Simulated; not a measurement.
# SrF2, a composed functional: a self-consistent calculation at fixed positions

Program: an electronic-structure code (development build), plane waves with its own PAW datasets. The cell is strained, with displaced atoms. It was generated, and needn't be a real material.

## Input

Lengths are in Å, energies in eV and positions fractional. Keys for the starting density, mixing and convergence are left out.

```yaml
crystal:
  lattice:
    - [-0.001019, 2.913778, 2.919669]
    - [2.938244, -0.01381, 2.932459]
    - [2.897831, 2.886155, 0.026603]
  atoms:
    - { symbol: Sr, position: [0.021445, 0.936729, 0.038471] }
    - { symbol: F, position: [0.205914, 0.26356, 0.277953] }
    - { symbol: F, position: [0.710051, 0.835364, 0.719782] }
kpoints:
  mp_grid: { grid: [5, 5, 5], shift: [0.5, 0.0, 0.5] }
magnetization:
  spin_polarized: false
scf:
  occupations: { method: fermi_dirac, width: 0.0146 }
  lower_state_search: "off"
hamiltonian:
  pseudopotentials: { kind: paw }
  xc:
    exchange: { pbe: { weight: 1.0, kappa: 0.516, mu: 0.1382 } }
    correlation: lyp
basis:
  ecutwfc: 420
```

## Result

- Free energy: -5097.9716 eV per cell, -1699.3239 eV per atom (its zero depends on the PAW datasets)
- Energy extrapolated to zero smearing: -5097.9716 eV per cell
- Valence electrons: 24
- k-points at the start of the run: 63
- Spin: not polarised

Electrons near each atom are the smooth valence density's integral over a sphere (radii in Å: Sr 1.40, F 0.96). The spheres may overlap, only waves up to 11 Å⁻¹ are summed, and the values aren't ionic charges.

| Atom | Electrons |
|---|---|
| Sr 1 | 8.12 |
| F 2 | 6.71 |
| F 3 | 6.72 |

Long-wave Fourier components of the smooth valence density, as the integral over the cell of the density times exp(-iG·r), in electrons:

| h k l | d, Å | Re | Im |
|---|---|---|---|
| 0 1 0 | 3.389 | 7.46 | 1.24 |
| 1 0 0 | 3.369 | 5.43 | -0.66 |
| 1 1 1 | 3.368 | 4.67 | 0.14 |
| 0 0 1 | 3.327 | 2.98 | -1.26 |
| 0 1 1 | 2.918 | -5.96 | 3.99 |
| 1 1 0 | 2.913 | -6.25 | 1.68 |
| 1 0 1 | 2.907 | -6.17 | -4.56 |
| 1 2 1 | 2.076 | 9.83 | -1.70 |
| 1 -1 0 | 2.074 | 9.00 | 3.12 |
| 2 1 1 | 2.062 | 10.5 | 1.55 |
| 0 1 -1 | 2.052 | 9.15 | -0.88 |
| 1 0 -1 | 2.048 | 10.2 | 2.30 |
| 1 1 2 | 2.045 | 10.5 | -0.79 |
| 0 2 1 | 1.772 | -0.08 | 1.87 |

This state isn't known to be the ground state.
